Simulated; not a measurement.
# AgNMn3, B3LYP: a self-consistent calculation at fixed positions

Program: an electronic-structure code (development build), plane waves with its own PAW datasets. The cell is strained, with displaced atoms. It was generated, and needn't be a real material.

## Input

Lengths are in Å, energies in eV and positions fractional. Keys for the starting density, mixing and convergence are left out.

```yaml
crystal:
  lattice:
    - [4.016367, -0.006084, -0.073096]
    - [-0.006084, 4.056117, 0.045082]
    - [-0.073096, 0.045082, 4.102499]
  atoms:
    - { symbol: Ag, position: [0.972647, 0.990972, 0.081843], spin: 0.0 }
    - { symbol: "N", position: [0.479314, 0.527136, 0.463792], spin: 0.0 }
    - { symbol: Mn, position: [0.035021, 0.521115, 0.463973], spin: 4.5 }
    - { symbol: Mn, position: [0.512791, 0.977286, 0.494916], spin: 4.5 }
    - { symbol: Mn, position: [0.461898, 0.531854, 0.977647], spin: 4.5 }
kpoints:
  mp_grid: { grid: [3, 3, 3], shift: [0, 0, 0] }
magnetization:
  spin_polarized: true
scf:
  occupations: { method: fermi_dirac }
  lower_state_search: full
hamiltonian:
  pseudopotentials: { kind: paw }
  xc: b3lyp
basis:
  ecutwfc: 420
```

## Result

The hybrid ran on the mesh above. Its free energy and density were then corrected to a 5×5×5 mesh, by adding the change that a BLYP run showed between the two meshes.

- Free energy: -19702.4959 eV per cell, -3940.4992 eV per atom (its zero depends on the PAW datasets)
- Valence electrons: 69
- Spin: collinear
- Total spin moment of the cell: about 3.7 μB

Electrons near each atom are the smooth valence density's integral over a sphere (radii in Å: Ag 1.40, N 1.02, Mn 1.40). The spheres may overlap, only waves up to 11 Å⁻¹ are summed, and the values aren't ionic charges. The spin moments are the program's own, from other spheres that don't overlap.

| Atom | Electrons | Spin moment, μB |
|---|---|---|
| Ag 1 | 18.38 | 0.07 |
| N 2 | 5.22 | -0.01 |
| Mn 3 | 14.91 | 3.15 |
| Mn 4 | 14.73 | 3.28 |
| Mn 5 | 14.51 | -3.41 |

Long-wave Fourier components of the smooth valence density, as its integral over the cell times exp(-iG·r), in electrons:

| h k l | d, Å | Re | Im |
|---|---|---|---|
| 0 0 1 | 4.100 | -2.66 | -9.79 |
| 0 1 0 | 4.055 | -0.75 | 7.27 |
| 1 0 0 | 4.014 | -1.10 | -2.48 |
| 1 0 -1 | 2.921 | 3.70 | 9.84 |
| 0 1 1 | 2.915 | 4.37 | -5.51 |
| 1 -1 0 | 2.857 | 4.50 | 9.84 |
| 0 1 -1 | 2.852 | 3.20 | 3.99 |
| 1 1 0 | 2.849 | 5.70 | 5.88 |
| 1 0 1 | 2.818 | 5.12 | -7.12 |
| 1 -1 -1 | 2.390 | 31.0 | 3.50 |
| 1 1 -1 | 2.351 | 29.5 | 2.20 |
| 1 1 1 | 2.329 | 32.7 | -2.06 |
| 1 -1 1 | 2.300 | 30.9 | -0.95 |
| 0 0 2 | 2.050 | 28.5 | -0.35 |

This state isn't known to be the ground state.
